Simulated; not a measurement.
# Lu14Te4Pd4, PBE: a self-consistent calculation at fixed positions

Program: an electronic-structure code (development build), plane waves with its own PAW datasets. The cell is a slab in vacuum. It was generated, and needn't be a real material.

## Input

Lengths are in Å, energies in eV and positions fractional. Keys for the starting density, mixing and convergence are left out.

```yaml
crystal:
  lattice:
    - [9.13244, 0.0, 0.0]
    - [-0.833077, 3.806615, 0.0]
    - [0.0, 0.0, 31.45674912]
  atoms:
    - { symbol: Lu, position: [0.363758, 0.800176, 0.44831532] }
    - { symbol: Lu, position: [0.803957, 0.501256, 0.70342896] }
    - { symbol: Te, position: [0.536957, 0.365518, 0.38476168] }
    - { symbol: Te, position: [0.91966, 0.062008, 0.64066171] }
    - { symbol: Lu, position: [0.971896, 0.586789, 0.29236778] }
    - { symbol: Lu, position: [0.421796, 0.291714, 0.54957008] }
    - { symbol: Lu, position: [0.997539, 0.091059, 0.47537005] }
    - { symbol: Lu, position: [0.453471, 0.82423, 0.72978772] }
    - { symbol: Pd, position: [0.958153, 0.559137, 0.40635536] }
    - { symbol: Pd, position: [0.404895, 0.316905, 0.66506448] }
    - { symbol: Pd, position: [0.216563, 0.229724, 0.27021228] }
    - { symbol: Pd, position: [0.6476, 0.940898, 0.52568095] }
    - { symbol: Lu, position: [0.69188, 0.424636, 0.46568944] }
    - { symbol: Lu, position: [0.124096, 0.145394, 0.72187779] }
    - { symbol: Lu, position: [0.174845, 0.194009, 0.37490169] }
    - { symbol: Lu, position: [0.625829, 0.87373, 0.62437788] }
    - { symbol: Lu, position: [0.40227, 0.76981, 0.31094781] }
    - { symbol: Lu, position: [0.828618, 0.522749, 0.56598733] }
    - { symbol: Lu, position: [0.786253, 0.013384, 0.37603793] }
    - { symbol: Lu, position: [0.22003, 0.724758, 0.6271929] }
    - { symbol: Te, position: [0.730453, 0.983043, 0.28122036] }
    - { symbol: Te, position: [0.15187, 0.669865, 0.53778153] }
kpoints:
  mp_grid: { grid: [2, 5, 1], shift: [0.0, 0.5, 0.0] }
magnetization:
  spin_polarized: false
scf:
  occupations: { method: fermi_dirac }
  lower_state_search: "off"
hamiltonian:
  pseudopotentials: { kind: paw }
  xc: pbe
efield:
  axis: 3
  dipole_correction: true
basis:
  ecutwfc: 420
```

## Result

- Free energy: -262076.3406 eV per cell, -11912.5609 eV per atom (its zero depends on the PAW datasets)
- Energy extrapolated to zero smearing: -262075.9982 eV per cell
- Valence electrons: 486
- k-points at the start of the run: 6
- Spin: not polarised

Electrons near each atom are the smooth valence density's integral over a sphere (radii in Å: Lu 1.40, Te 1.40, Pd 1.40). The spheres may overlap, only waves up to 11 Å⁻¹ are summed, and the values aren't ionic charges.

| Atom | Electrons |
|---|---|
| Lu 1 | 22.73 |
| Lu 2 | 22.79 |
| Te 3 | 14.31 |
| Te 4 | 14.36 |
| Lu 5 | 22.78 |
| Lu 6 | 22.82 |
| Lu 7 | 22.82 |
| Lu 8 | 22.75 |
| Pd 9 | 17.46 |
| Pd 10 | 17.35 |
| Pd 11 | 17.19 |
| Pd 12 | 17.44 |
| Lu 13 | 22.99 |
| Lu 14 | 22.72 |
| Lu 15 | 22.82 |
| Lu 16 | 22.96 |
| Lu 17 | 22.79 |
| Lu 18 | 22.93 |
| Lu 19 | 23.03 |
| Lu 20 | 22.87 |
| Te 21 | 14.26 |
| Te 22 | 14.30 |

Long-wave Fourier components of the smooth valence density, as its integral over the cell times exp(-iG·r), in electrons:

| h k l | d, Å | Re | Im |
|---|---|---|---|
| 0 0 1 | 31.457 | -304 | 7.22 |
| 0 0 2 | 15.728 | -8.23 | 0.08 |
| 0 0 3 | 10.486 | 101 | -10.7 |
| 1 0 0 | 8.921 | 0.94 | 4.41 |
| 1 0 1 | 8.583 | 2.31 | -42.3 |
| 1 0 -1 | 8.583 | 3.60 | 6.80 |
| 0 0 4 | 7.864 | 10.2 | 9.07 |
| 1 0 2 | 7.760 | -5.94 | 52.2 |
| 1 0 -2 | 7.760 | -11.1 | 11.4 |
| 1 0 3 | 6.795 | 4.89 | -22.2 |
| 1 0 -3 | 6.795 | 7.74 | -11.1 |
| 0 0 5 | 6.291 | -60.7 | -0.91 |
| 1 0 4 | 5.899 | -1.69 | 0.16 |
| 1 0 -4 | 5.899 | 3.82 | -14.2 |

This state isn't known to be the ground state.
